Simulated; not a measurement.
# Lu2Si2O7, PBE: a self-consistent calculation at fixed positions

Program: an electronic-structure code (development build), plane waves with its own PAW datasets. The cell is a slab in vacuum. It was generated, and needn't be a real material.

## Input

Lengths are in Å, energies in eV and positions fractional. Keys for the starting density, mixing and convergence are left out.

```yaml
crystal:
  lattice:
    - [4.763395, 0.0, 0.0]
    - [0.851565, 5.701104, 0.0]
    - [0.0, 0.0, 17.22434]
  atoms:
    - { symbol: Lu, position: [0.11203, 0.148116, 0.267259] }
    - { symbol: Lu, position: [0.058657, 0.610912, 0.147688] }
    - { symbol: Si, position: [0.665623, 0.146374, 0.119264] }
    - { symbol: Si, position: [0.563681, 0.589426, 0.277466] }
    - { symbol: O, position: [0.495945, 0.952945, 0.059235] }
    - { symbol: O, position: [0.400172, 0.30345, 0.178143] }
    - { symbol: O, position: [0.785907, 0.479523, 0.235091] }
    - { symbol: O, position: [0.822401, 0.352976, 0.080369] }
    - { symbol: O, position: [0.343068, 0.772945, 0.259073] }
    - { symbol: O, position: [0.213819, 0.554654, 0.017408] }
    - { symbol: O, position: [0.887119, 0.971939, 0.164479] }
kpoints:
  mp_grid: { grid: [4, 3, 1], shift: [0.5, 0.5, 0.0] }
magnetization:
  spin_polarized: false
scf:
  occupations: { method: fermi_dirac }
  lower_state_search: "off"
hamiltonian:
  pseudopotentials: { kind: paw }
  xc: pbe
basis:
  ecutwfc: 420
```

## Result

- Free energy: -34706.7550 eV per cell, -3155.1595 eV per atom (its zero depends on the PAW datasets)
- Energy extrapolated to zero smearing: -34706.5852 eV per cell
- Valence electrons: 100
- k-points at the start of the run: 6
- Spin: not polarised

Electrons near each atom are the smooth valence density's integral over a sphere (radii in Å: Lu 1.40, Si 1.40, O 0.95). The spheres may overlap, only waves up to 11 Å⁻¹ are summed, and the values aren't ionic charges.

| Atom | Electrons |
|---|---|
| Lu 1 | 22.69 |
| Lu 2 | 22.94 |
| Si 3 | 6.45 |
| Si 4 | 7.70 |
| O 5 | 5.46 |
| O 6 | 5.74 |
| O 7 | 6.08 |
| O 8 | 5.70 |
| O 9 | 5.98 |
| O 10 | 5.19 |
| O 11 | 5.90 |

Long-wave Fourier components of the smooth valence density, as its integral over the cell times exp(-iG·r), in electrons:

| h k l | d, Å | Re | Im |
|---|---|---|---|
| 0 0 1 | 17.224 | 37.1 | -78.3 |
| 0 0 2 | 8.612 | -36.9 | -39.9 |
| 0 0 3 | 5.741 | -17.4 | 12.8 |
| 0 1 0 | 5.701 | -9.02 | -4.58 |
| 0 1 1 | 5.412 | -17.9 | 9.33 |
| 0 1 -1 | 5.412 | -4.77 | 2.01 |
| 0 1 2 | 4.754 | 2.56 | 23.8 |
| 0 1 -2 | 4.754 | -13.4 | -3.94 |
| 1 0 0 | 4.711 | 27.9 | -17.5 |
| 1 0 1 | 4.544 | -6.17 | -27.0 |
| 1 0 -1 | 4.544 | 22.7 | 23.5 |
| 0 0 4 | 4.306 | 9.73 | -0.85 |
| 1 0 2 | 4.133 | -15.5 | -2.75 |
| 1 0 -2 | 4.133 | -19.4 | 25.1 |

This state isn't known to be the ground state.
